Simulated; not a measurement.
# Cs2Cl6Re, a composed functional: a self-consistent calculation at fixed positions

Program: an electronic-structure code (development build), plane waves with its own PAW datasets. The cell is strained, with displaced atoms. It was generated, and needn't be a real material.

## Input

Lengths are in Å, energies in eV and positions fractional. Keys for the starting density, mixing and convergence are left out.

```yaml
crystal:
  lattice:
    - [0.11734, 5.278505, 5.2209]
    - [4.990962, 0.139333, 5.198908]
    - [5.022849, 5.2884, 0.107445]
  atoms:
    - { symbol: Cs, position: [0.254866, 0.248266, 0.247104] }
    - { symbol: Cs, position: [0.754399, 0.746016, 0.738625] }
    - { symbol: Cl, position: [0.766591, 0.229749, 0.240685] }
    - { symbol: Cl, position: [0.25181, 0.767573, 0.217149] }
    - { symbol: Cl, position: [0.242294, 0.768848, 0.7724] }
    - { symbol: Cl, position: [0.757651, 0.232596, 0.76922] }
    - { symbol: Cl, position: [0.233546, 0.237232, 0.745985] }
    - { symbol: Cl, position: [0.766046, 0.789651, 0.229284] }
    - { symbol: Re, position: [0.975719, 0.023088, 0.007655] }
kpoints:
  mp_grid: { grid: [3, 3, 3], shift: [0.5, 0.5, 0.0] }
magnetization:
  spin_polarized: false
scf:
  occupations: { method: fermi_dirac }
  lower_state_search: "off"
hamiltonian:
  pseudopotentials: { kind: paw }
  xc: { exchange: { slater: 0.37, rpbe: 0.63 }, correlation: pbe }
basis:
  ecutwfc: 420
```

## Result

- Free energy: -28314.3981 eV per cell, -3146.0442 eV per atom (its zero depends on the PAW datasets)
- Energy extrapolated to zero smearing: -28314.2190 eV per cell
- Valence electrons: 75
- k-points at the start of the run: 14
- Spin: not polarised

Electrons near each atom are the smooth valence density's integral over a sphere (radii in Å: Cs 1.40, Cl 1.28, Re 1.40). The spheres may overlap, only waves up to 11 Å⁻¹ are summed, and the values aren't ionic charges.

| Atom | Electrons |
|---|---|
| Cs 1 | 6.69 |
| Cs 2 | 6.69 |
| Cl 3 | 6.34 |
| Cl 4 | 6.18 |
| Cl 5 | 6.22 |
| Cl 6 | 6.22 |
| Cl 7 | 6.21 |
| Cl 8 | 6.28 |
| Re 9 | 13.68 |

Long-wave Fourier components of the smooth valence density, as the integral over the cell of the density times exp(-iG·r), in electrons:

| h k l | d, Å | Re | Im |
|---|---|---|---|
| 1 1 1 | 6.031 | 18.1 | -0.61 |
| 0 0 1 | 5.867 | 15.8 | -0.45 |
| 1 0 0 | 5.846 | 14.6 | 1.68 |
| 0 1 0 | 5.819 | 16.8 | -1.86 |
| 1 0 1 | 5.211 | 11.1 | 1.03 |
| 1 1 0 | 5.154 | 11.4 | 0.52 |
| 0 1 1 | 4.946 | 11.1 | -2.20 |
| 2 1 1 | 3.710 | 9.61 | 0.53 |
| 1 1 2 | 3.641 | 9.46 | 0.83 |
| 0 1 -1 | 3.620 | 9.59 | 0.99 |
| 1 2 1 | 3.598 | 9.80 | -0.02 |
| 1 0 -1 | 3.540 | 8.74 | 1.25 |
| 1 -1 0 | 3.536 | 8.55 | 3.68 |
| 2 1 2 | 3.176 | 9.46 | 0.48 |

This state isn't known to be the ground state.
